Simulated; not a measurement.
# PrCo2B2, LDA: a self-consistent calculation at fixed positions

Program: an electronic-structure code (development build), plane waves with its own PAW datasets. The cell is strained, with displaced atoms. It was generated, and needn't be a real material.

## Input

Lengths are in Å, energies in eV and positions fractional. Keys for the starting density, mixing and convergence are left out.

```yaml
crystal:
  lattice:
    - [0.073746, 3.616288, -0.015751]
    - [3.501741, 0.073746, -0.032983]
    - [1.833348, 1.866795, -4.943514]
  atoms:
    - { symbol: Pr, position: [0.996388, 0.99535, 0.00419] }
    - { symbol: Co, position: [0.773054, 0.258823, 0.485698] }
    - { symbol: Co, position: [0.251, 0.74056, 0.500163] }
    - { symbol: B, position: [0.381102, 0.367795, 0.252261] }
    - { symbol: B, position: [0.623262, 0.600588, 0.767066] }
kpoints:
  mp_grid: { grid: [5, 6, 4], shift: [0.5, 0.5, 0.5] }
magnetization:
  spin_polarized: false
scf:
  occupations: { method: gaussian, width: 0.0107 }
  lower_state_search: "off"
hamiltonian:
  pseudopotentials: { kind: paw }
  xc: lda
basis:
  ecutwfc: 420
```

## Result

- Free energy: -17178.2115 eV per cell, -3435.6423 eV per atom (its zero depends on the PAW datasets)
- Energy extrapolated to zero smearing: -17178.2108 eV per cell
- Valence electrons: 53
- k-points at the start of the run: 60
- Spin: not polarised

Electrons near each atom are the smooth valence density's integral over a sphere (radii in Å: Pr 1.40, Co 1.39, B 1.15). The spheres may overlap, only waves up to 11 Å⁻¹ are summed, and the values aren't ionic charges.

| Atom | Electrons |
|---|---|
| Pr 1 | 10.56 |
| Co 2 | 17.11 |
| Co 3 | 17.11 |
| B 4 | 2.77 |
| B 5 | 2.68 |

Long-wave Fourier components of the smooth valence density, as its integral over the cell times exp(-iG·r), in electrons:

| h k l | d, Å | Re | Im |
|---|---|---|---|
| 0 0 1 | 4.918 | -20.7 | -1.61 |
| 1 0 1 | 3.401 | 3.62 | 0.18 |
| 1 0 0 | 3.383 | 6.08 | 0.05 |
| 0 1 1 | 3.316 | 4.51 | -0.06 |
| 0 1 0 | 3.278 | 2.49 | -0.06 |
| 1 1 1 | 2.567 | -16.6 | 0.84 |
| 1 -1 0 | 2.463 | -16.6 | 1.49 |
| 0 0 2 | 2.459 | 24.1 | 2.03 |
| 1 0 2 | 2.438 | 4.55 | -0.28 |
| 1 0 -1 | 2.418 | 2.41 | 0.55 |
| 0 1 2 | 2.415 | 5.72 | -0.05 |
| 0 1 -1 | 2.371 | 6.91 | 0.27 |
| 1 1 2 | 2.294 | 24.7 | 0.31 |
| 1 1 0 | 2.258 | 24.2 | -1.36 |

This state isn't known to be the ground state.
